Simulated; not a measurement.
# SrSb2O6Te2Au2Rb2, LDA: a self-consistent calculation at fixed positions

Program: an electronic-structure code (development build), plane waves with its own PAW datasets. The cell is a stack of two films. It was generated, and needn't be a real material.

## Input

Lengths are in Å, energies in eV and positions fractional. Keys for the starting density, mixing and convergence are left out.

```yaml
crystal:
  lattice:
    - [5.249124, 0.127745, 0.153949]
    - [-0.139489, -5.470121, 0.086465]
    - [0.382312, -0.196647, 12.812324]
  atoms:
    - { symbol: Sr, position: [0.130792, 0.24052, 0.050684] }
    - { symbol: Sb, position: [0.593783, 0.81064, 0.161843] }
    - { symbol: Sb, position: [0.115755, 0.770152, 0.290564] }
    - { symbol: O, position: [0.80064, 0.553818, 0.281222] }
    - { symbol: O, position: [0.315511, 0.560202, 0.168925] }
    - { symbol: O, position: [0.693655, 0.602124, 0.077313] }
    - { symbol: O, position: [0.398609, 0.007623, 0.269352] }
    - { symbol: O, position: [0.884632, 0.991101, 0.190365] }
    - { symbol: O, position: [0.484183, 0.009575, 0.064941] }
    - { symbol: Te, position: [0.51426, 0.11377, 0.840652] }
    - { symbol: Te, position: [0.54493, 0.61519, 0.497948] }
    - { symbol: Au, position: [0.538236, 0.898927, 0.667069] }
    - { symbol: Au, position: [0.498542, 0.398125, 0.677521] }
    - { symbol: Rb, position: [0.068627, 0.106023, 0.505187] }
    - { symbol: Rb, position: [0.972729, 0.617334, 0.831763] }
kpoints:
  mp_grid: { grid: [4, 4, 2], shift: [0.0, 0.5, 0.5] }
magnetization:
  spin_polarized: false
scf:
  occupations: { method: fermi_dirac }
  lower_state_search: "off"
hamiltonian:
  pseudopotentials: { kind: paw }
  xc: lda
basis:
  ecutwfc: 420
```

## Result

- Free energy: -65169.4802 eV per cell, -4344.6320 eV per atom (its zero depends on the PAW datasets)
- Energy extrapolated to zero smearing: -65169.3628 eV per cell
- Valence electrons: 164
- k-points at the start of the run: 16
- Spin: not polarised

Electrons near each atom are the smooth valence density's integral over a sphere (radii in Å: Sr 1.40, Sb 1.40, O 0.95, Te 1.40, Au 1.40, Rb 1.40). The spheres may overlap, only waves up to 11 Å⁻¹ are summed, and the values aren't ionic charges.

| Atom | Electrons |
|---|---|
| Sr 1 | 8.04 |
| Sb 2 | 15.23 |
| Sb 3 | 13.40 |
| O 4 | 5.49 |
| O 5 | 5.63 |
| O 6 | 5.79 |
| O 7 | 5.65 |
| O 8 | 5.74 |
| O 9 | 5.78 |
| Te 10 | 14.23 |
| Te 11 | 14.14 |
| Au 12 | 17.95 |
| Au 13 | 18.00 |
| Rb 14 | 7.45 |
| Rb 15 | 7.44 |

Long-wave Fourier components of the smooth valence density, as its integral over the cell times exp(-iG·r), in electrons:

| h k l | d, Å | Re | Im |
|---|---|---|---|
| 0 0 1 | 12.790 | -1.90 | -3.73 |
| 0 0 2 | 6.395 | -28.7 | -33.5 |
| 0 1 0 | 5.463 | 8.72 | 23.3 |
| 1 0 0 | 5.237 | -49.3 | 5.57 |
| 0 1 1 | 5.085 | 37.5 | -10.5 |
| 0 1 -1 | 4.964 | -17.1 | -5.64 |
| 1 0 1 | 4.952 | 2.83 | -28.8 |
| 1 0 -1 | 4.747 | 13.4 | 31.1 |
| 0 0 3 | 4.263 | -8.72 | 1.49 |
| 0 1 2 | 4.224 | -0.41 | -13.8 |
| 1 0 2 | 4.177 | 16.3 | 29.8 |
| 0 1 -2 | 4.087 | -15.2 | -12.6 |
| 1 0 -2 | 3.937 | 0.46 | -30.7 |
| 1 -1 0 | 3.881 | 5.61 | -0.82 |

This state isn't known to be the ground state.
